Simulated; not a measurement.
# Pb2Ni3S2, PBE: a self-consistent calculation at fixed positions

Program: an electronic-structure code (development build), plane waves with its own PAW datasets. The cell is strained, with displaced atoms. It was generated, and needn't be a real material.

## Input

Lengths are in Å, energies in eV and positions fractional. Keys for the starting density, mixing and convergence are left out.

```yaml
crystal:
  lattice:
    - [2.809812, -1.556021, -4.519131]
    - [-0.025718, 3.239994, -4.580114]
    - [2.793311, 1.516798, 4.522894]
  atoms:
    - { symbol: Pb, position: [0.014343, 0.97249, 0.971091] }
    - { symbol: Pb, position: [0.486551, 0.502123, 0.506081] }
    - { symbol: Ni, position: [0.513863, 0.006689, 0.589585] }
    - { symbol: Ni, position: [0.013364, 0.499536, 0.522885] }
    - { symbol: Ni, position: [0.020272, 0.992242, 0.492412] }
    - { symbol: S, position: [0.334613, 0.262123, 0.90806] }
    - { symbol: S, position: [0.719903, 0.694807, 0.166667] }
kpoints:
  mp_grid: { grid: [4, 4, 4], shift: [0.0, 0.5, 0.0] }
magnetization:
  spin_polarized: false
scf:
  occupations: { method: fermi_dirac }
  lower_state_search: "off"
hamiltonian:
  pseudopotentials: { kind: paw }
  xc: pbe
basis:
  ecutwfc: 420
```

## Result

- Free energy: -43136.8168 eV per cell, -6162.4024 eV per atom (its zero depends on the PAW datasets)
- Energy extrapolated to zero smearing: -43136.7547 eV per cell
- Valence electrons: 94
- k-points at the start of the run: 32
- Spin: not polarised

Electrons near each atom are the smooth valence density's integral over a sphere (radii in Å: Pb 1.40, Ni 1.38, S 1.32). The spheres may overlap, only waves up to 11 Å⁻¹ are summed, and the values aren't ionic charges.

| Atom | Electrons |
|---|---|
| Pb 1 | 12.09 |
| Pb 2 | 12.08 |
| Ni 3 | 18.09 |
| Ni 4 | 17.71 |
| Ni 5 | 17.66 |
| S 6 | 5.63 |
| S 7 | 5.33 |

Long-wave Fourier components of the smooth valence density, as its integral over the cell times exp(-iG·r), in electrons:

| h k l | d, Å | Re | Im |
|---|---|---|---|
| 1 0 0 | 4.560 | 12.8 | -3.22 |
| 0 1 0 | 4.541 | 13.8 | 1.75 |
| 1 1 -1 | 4.540 | 12.9 | 7.16 |
| 0 0 1 | 4.513 | -39.2 | 10.8 |
| 0 1 -1 | 3.983 | -0.35 | -7.52 |
| 1 1 0 | 3.946 | -2.48 | 3.67 |
| 1 0 -1 | 3.865 | -5.00 | 6.89 |
| 1 2 -1 | 2.805 | 4.00 | 7.91 |
| 1 0 1 | 2.801 | 0.14 | -3.81 |
| 1 -1 0 | 2.785 | 4.41 | -3.09 |
| 2 1 -1 | 2.772 | 5.89 | -1.33 |
| 1 1 -2 | 2.763 | 8.68 | -15.7 |
| 0 1 1 | 2.751 | 4.82 | 6.07 |
| 1 -1 1 | 2.399 | 11.8 | -10.1 |

This state isn't known to be the ground state.
